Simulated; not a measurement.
# Pt4Sr2Cd8, PBE: a self-consistent calculation at fixed positions

Program: an electronic-structure code (development build), plane waves with its own PAW datasets. The cell is a slab in vacuum. It was generated, and needn't be a real material.

## Input

Lengths are in Å, energies in eV and positions fractional. Keys for the starting density, mixing and convergence are left out.

```yaml
crystal:
  lattice:
    - [4.471372, 0.0, 0.0]
    - [-0.028272, -8.318068, 0.0]
    - [0.0, 0.0, 24.62961218]
  atoms:
    - { symbol: Pt, position: [0.012923, 0.277529, 0.63891223] }
    - { symbol: Pt, position: [0.486383, 0.76059, 0.62188208] }
    - { symbol: Pt, position: [0.043836, 0.706929, 0.44751289] }
    - { symbol: Pt, position: [0.53502, 0.213869, 0.46186842] }
    - { symbol: Sr, position: [0.997639, 0.020467, 0.55237564] }
    - { symbol: Sr, position: [0.517154, 0.510898, 0.37058648] }
    - { symbol: Cd, position: [0.992645, 0.387085, 0.50004291] }
    - { symbol: Cd, position: [0.52176, 0.314896, 0.5747013] }
    - { symbol: Cd, position: [0.018981, 0.633422, 0.60566594] }
    - { symbol: Cd, position: [0.555811, 0.656755, 0.51792958] }
    - { symbol: Cd, position: [0.530614, 0.075152, 0.65488697] }
    - { symbol: Cd, position: [0.066527, 0.126623, 0.41154787] }
    - { symbol: Cd, position: [0.500431, 0.90394, 0.43340597] }
    - { symbol: Cd, position: [0.995488, 0.849778, 0.34511303] }
kpoints:
  mp_grid: { grid: [4, 2, 1], shift: [0.5, 0.5, 0.0] }
magnetization:
  spin_polarized: false
scf:
  occupations: { method: fermi_dirac }
  lower_state_search: "off"
hamiltonian:
  pseudopotentials: { kind: paw }
  xc: pbe
efield:
  axis: 3
  dipole_correction: true
  amplitude: -0.275
basis:
  ecutwfc: 420
```

## Result

- Free energy: -123217.0573 eV per cell, -8801.2184 eV per atom (its zero depends on the PAW datasets)
- Energy extrapolated to zero smearing: -123216.9168 eV per cell
- Valence electrons: 252
- k-points at the start of the run: 4
- Spin: not polarised

Electrons near each atom are the smooth valence density's integral over a sphere (radii in Å: Pt 1.40, Sr 1.40, Cd 1.40). The spheres may overlap, only waves up to 11 Å⁻¹ are summed, and the values aren't ionic charges.

| Atom | Electrons |
|---|---|
| Pt 1 | 16.87 |
| Pt 2 | 17.02 |
| Pt 3 | 16.92 |
| Pt 4 | 17.01 |
| Sr 5 | 8.04 |
| Sr 6 | 7.95 |
| Cd 7 | 18.78 |
| Cd 8 | 18.83 |
| Cd 9 | 18.94 |
| Cd 10 | 18.78 |
| Cd 11 | 18.75 |
| Cd 12 | 18.87 |
| Cd 13 | 18.87 |
| Cd 14 | 18.69 |

Long-wave Fourier components of the smooth valence density, as its integral over the cell times exp(-iG·r), in electrons:

| h k l | d, Å | Re | Im |
|---|---|---|---|
| 0 0 1 | 24.630 | -205 | 17.1 |
| 0 0 2 | 12.315 | 95.8 | -19.4 |
| 0 1 0 | 8.318 | 9.38 | 3.65 |
| 0 0 3 | 8.210 | 6.36 | 2.71 |
| 0 1 1 | 7.881 | 17.0 | -14.0 |
| 0 1 -1 | 7.881 | -17.9 | 11.5 |
| 0 1 2 | 6.893 | -35.6 | 21.0 |
| 0 1 -2 | 6.893 | -0.44 | -29.2 |
| 0 0 4 | 6.157 | -49.8 | 23.1 |
| 0 1 3 | 5.843 | 30.1 | -25.3 |
| 0 1 -3 | 5.843 | 28.5 | 42.6 |
| 0 1 4 | 4.949 | -9.94 | 25.1 |
| 0 1 -4 | 4.949 | -40.4 | -43.7 |
| 0 0 5 | 4.926 | 33.8 | -42.0 |

This state isn't known to be the ground state.
